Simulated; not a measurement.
# Si2LuPt2, PBE: a self-consistent calculation at fixed positions

Program: an electronic-structure code (development build), plane waves with its own PAW datasets. The cell matches entry 1538219 of the Crystallography Open Database, at 1.037 times its volume per atom.

## Input

Lengths are in Å, energies in eV and positions fractional. Keys for the starting density, mixing and convergence are left out.

```yaml
crystal:
  lattice:
    - [0.0, 4.144606, 0.0]
    - [4.144606, 0.0, 0.0]
    - [2.072303, 2.072303, -5.029303]
  atoms:
    - { symbol: Si, position: [0.37, 0.37, 0.26] }
    - { symbol: Si, position: [0.63, 0.63, 0.74] }
    - { symbol: Lu, position: [0.0, 0.0, 0.0] }
    - { symbol: Pt, position: [0.75, 0.25, 0.5] }
    - { symbol: Pt, position: [0.25, 0.75, 0.5] }
kpoints:
  mp_grid: { grid: [5, 5, 4], shift: [0.5, 0.5, 0.0] }
magnetization:
  spin_polarized: false
scf:
  occupations: { method: fermi_dirac }
  lower_state_search: "off"
hamiltonian:
  pseudopotentials: { kind: paw }
  xc: pbe
basis:
  ecutwfc: 420
```

## Result

- Free energy: -41054.5236 eV per cell, -8210.9047 eV per atom (its zero depends on the PAW datasets)
- Energy extrapolated to zero smearing: -41054.4757 eV per cell
- Valence electrons: 69
- k-points at the start of the run: 33
- Spin: not polarised

Electrons near each atom are the smooth valence density's integral over a sphere (radii in Å: Si 1.40, Lu 1.40, Pt 1.40). The spheres may overlap, only waves up to 11 Å⁻¹ are summed, and the values aren't ionic charges.

| Atom | Electrons |
|---|---|
| Si 1 | 3.89 |
| Si 2 | 3.89 |
| Lu 3 | 22.73 |
| Pt 4 | 17.35 |
| Pt 5 | 17.35 |

Long-wave Fourier components of the smooth valence density, as its integral over the cell times exp(-iG·r), in electrons:

| h k l | d, Å | Re | Im |
|---|---|---|---|
| 0 0 1 | 5.029 | -8.73 | 0.00 |
| 0 1 0 | 3.832 | 16.8 | 0.00 |
| 0 1 1 | 3.832 | 16.8 | 0.00 |
| 1 0 0 | 3.832 | 16.8 | 0.00 |
| 1 0 1 | 3.832 | 16.8 | 0.00 |
| 1 1 1 | 2.931 | -2.44 | 0.00 |
| 1 -1 0 | 2.931 | -2.44 | 0.00 |
| 0 1 2 | 2.607 | 16.6 | 0.00 |
| 0 1 -1 | 2.607 | 16.6 | 0.00 |
| 1 0 2 | 2.607 | 16.6 | 0.00 |
| 1 0 -1 | 2.607 | 16.6 | 0.00 |
| 1 1 0 | 2.532 | 33.3 | 0.00 |
| 1 1 2 | 2.532 | 33.3 | 0.00 |
| 1 -1 1 | 2.532 | 33.3 | 0.00 |

This state isn't known to be the ground state.
